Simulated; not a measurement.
# N5Cu4, a composed functional +U: a self-consistent calculation at fixed positions

Program: an electronic-structure code (development build), plane waves with its own PAW datasets. The cell is a known structure type with other elements put in, at an estimated volume. It was generated, and needn't be a real material.

## Input

Lengths are in Å, energies in eV and positions fractional. Keys for the starting density, mixing and convergence are left out.

```yaml
crystal:
  lattice:
    - [0.0, 0.0, 4.08371179]
    - [3.26516386, -3.26516386, 2.0418554]
    - [3.26516386, 3.26516386, -2.0418554]
  symmetry: { detect: false, time_reversal: true }
  atoms:
    - { symbol: "N", position: [0.5, 0.0, 0.0] }
    - { symbol: "N", position: [0.3, 0.8, 0.4] }
    - { symbol: "N", position: [0.1, 0.6, 0.8] }
    - { symbol: "N", position: [0.7, 0.2, 0.6] }
    - { symbol: "N", position: [0.9, 0.4, 0.2] }
    - { symbol: Cu, position: [0.2, 0.2, 0.6], spin: 1.0 }
    - { symbol: Cu, position: [0.4, 0.4, 0.2], spin: 1.0 }
    - { symbol: Cu, position: [0.8, 0.8, 0.4], spin: 1.0 }
    - { symbol: Cu, position: [0.6, 0.6, 0.8], spin: 1.0 }
kpoints:
  mp_grid: { grid: [5, 4, 4], shift: [0.5, 0.5, 0.5] }
magnetization:
  spin_polarized: true
scf:
  occupations: { method: fermi_dirac }
  lower_state_search: "off"
hamiltonian:
  pseudopotentials: { kind: paw }
  xc:
    exchange: { pbe: { weight: 1.0, kappa: 1.176, mu: 0.2534 } }
    correlation: { pbesol: 1.0 }
  hubbard:
    projectors: all-electron-ortho-atomic
    sites:
      - { l: d, u: 6.92, j: 0.96, site: 5 }
      - { l: d, u: 6.92, j: 0.96, site: 6 }
      - { l: d, u: 6.92, j: 0.96, site: 7 }
      - { l: d, u: 6.92, j: 0.96, site: 8 }
basis:
  ecutwfc: 420
```

## Result

- Free energy: -28517.0054 eV per cell, -3168.5562 eV per atom (its zero depends on the PAW datasets)
- Energy extrapolated to zero smearing: -28516.9125 eV per cell
- Valence electrons: 101
- k-points at the start of the run: 40
- Spin: collinear
- Total spin moment of the cell: about -1.0 μB

Electrons near each atom are the smooth valence density's integral over a sphere (radii in Å: N 1.02, Cu 1.40). The spheres may overlap, only waves up to 11 Å⁻¹ are summed, and the values aren't ionic charges. The spin moments are the program's own, from other spheres that don't overlap.

| Atom | Electrons | Spin moment, μB |
|---|---|---|
| N 1 | 4.53 | -0.78 |
| N 2 | 4.68 | -0.01 |
| N 3 | 4.68 | 0.00 |
| N 4 | 4.68 | -0.01 |
| N 5 | 4.68 | 0.00 |
| Cu 6 | 19.22 | -0.01 |
| Cu 7 | 19.22 | -0.01 |
| Cu 8 | 19.22 | -0.01 |
| Cu 9 | 19.22 | -0.01 |

Long-wave Fourier components of the smooth valence density, as its integral over the cell times exp(-iG·r), in electrons:

| h k l | d, Å | Re | Im |
|---|---|---|---|
| 0 0 1 | 4.618 | -16.7 | 0.00 |
| 0 1 0 | 4.618 | -16.7 | 0.00 |
| 1 0 0 | 3.462 | -15.3 | 0.00 |
| 1 0 -1 | 3.462 | -15.3 | 0.00 |
| 1 1 0 | 3.462 | -15.3 | 0.00 |
| 1 1 -1 | 3.462 | -15.3 | 0.00 |
| 0 1 -1 | 3.265 | -15.0 | 0.00 |
| 0 1 1 | 3.265 | -15.0 | 0.00 |
| 1 0 1 | 2.376 | -12.8 | 0.00 |
| 1 -1 0 | 2.376 | 38.4 | 0.00 |
| 1 1 1 | 2.376 | 38.4 | 0.00 |
| 1 -1 -1 | 2.376 | -12.8 | 0.00 |
| 1 0 -2 | 2.376 | 38.4 | 0.00 |
| 1 2 0 | 2.376 | -12.8 | 0.00 |

This state isn't known to be the ground state.
